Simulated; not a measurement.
# YGa4Ti2, r2SCAN: a self-consistent calculation at fixed positions

Program: an electronic-structure code (development build), plane waves with its own PAW datasets. The cell is strained, with displaced atoms. It was generated, and needn't be a real material.

## Input

Lengths are in Å, energies in eV and positions fractional. Keys for the starting density, mixing and convergence are left out.

```yaml
crystal:
  lattice:
    - [-3.315714, 3.394771, 2.73032]
    - [3.363464, -3.384603, 2.776317]
    - [3.294771, 3.36366, -2.717875]
  atoms:
    - { symbol: "Y", position: [0.993029, 0.998106, 0.996073] }
    - { symbol: Ga, position: [0.314875, 0.307475, 0.587721] }
    - { symbol: Ga, position: [0.328938, 0.720737, 0.016167] }
    - { symbol: Ga, position: [0.716535, 0.703145, 0.409738] }
    - { symbol: Ga, position: [0.699153, 0.306469, 0.989376] }
    - { symbol: Ti, position: [0.745318, 0.229447, 0.516045] }
    - { symbol: Ti, position: [0.247679, 0.748531, 0.503353] }
kpoints:
  mp_grid: { grid: [4, 4, 4], shift: [0.5, 0.5, 0.0] }
magnetization:
  spin_polarized: false
scf:
  occupations: { method: fermi_dirac }
  lower_state_search: "off"
hamiltonian:
  pseudopotentials: { kind: paw }
  xc: r2scan
basis:
  ecutwfc: 500
```

## Result

- Free energy: -24033.6254 eV per cell, -3433.3751 eV per atom (its zero depends on the PAW datasets)
- Energy extrapolated to zero smearing: -24033.5545 eV per cell
- Valence electrons: 87
- k-points at the start of the run: 32
- Spin: not polarised

Electrons near each atom are the smooth valence density's integral over a sphere (radii in Å: Y 1.40, Ga 1.40, Ti 1.40). The spheres may overlap, only waves up to 11 Å⁻¹ are summed, and the values aren't ionic charges.

| Atom | Electrons |
|---|---|
| Y 1 | 8.86 |
| Ga 2 | 12.26 |
| Ga 3 | 12.21 |
| Ga 4 | 12.27 |
| Ga 5 | 12.25 |
| Ti 6 | 10.91 |
| Ti 7 | 10.87 |

Long-wave Fourier components of the smooth valence density, as its integral over the cell times exp(-iG·r), in electrons:

| h k l | d, Å | Re | Im |
|---|---|---|---|
| 1 -1 0 | 4.758 | -6.60 | -0.23 |
| 0 0 1 | 4.728 | -8.13 | 0.84 |
| 0 1 0 | 4.280 | -4.07 | 0.90 |
| 1 0 0 | 4.277 | -7.70 | 1.73 |
| 0 1 -1 | 4.261 | -6.74 | 0.39 |
| 1 0 -1 | 4.207 | -3.81 | 1.26 |
| 1 -1 1 | 3.379 | -8.96 | -0.15 |
| 1 -1 -1 | 3.329 | -10.5 | 1.22 |
| 1 1 -1 | 2.753 | 26.1 | -7.03 |
| 1 -2 1 | 2.654 | 17.3 | 0.91 |
| 1 0 1 | 2.651 | 8.86 | -0.01 |
| 1 -2 0 | 2.646 | 10.8 | 1.59 |
| 2 -1 0 | 2.643 | 13.9 | -0.23 |
| 0 1 1 | 2.639 | 14.1 | 0.14 |

This state isn't known to be the ground state.
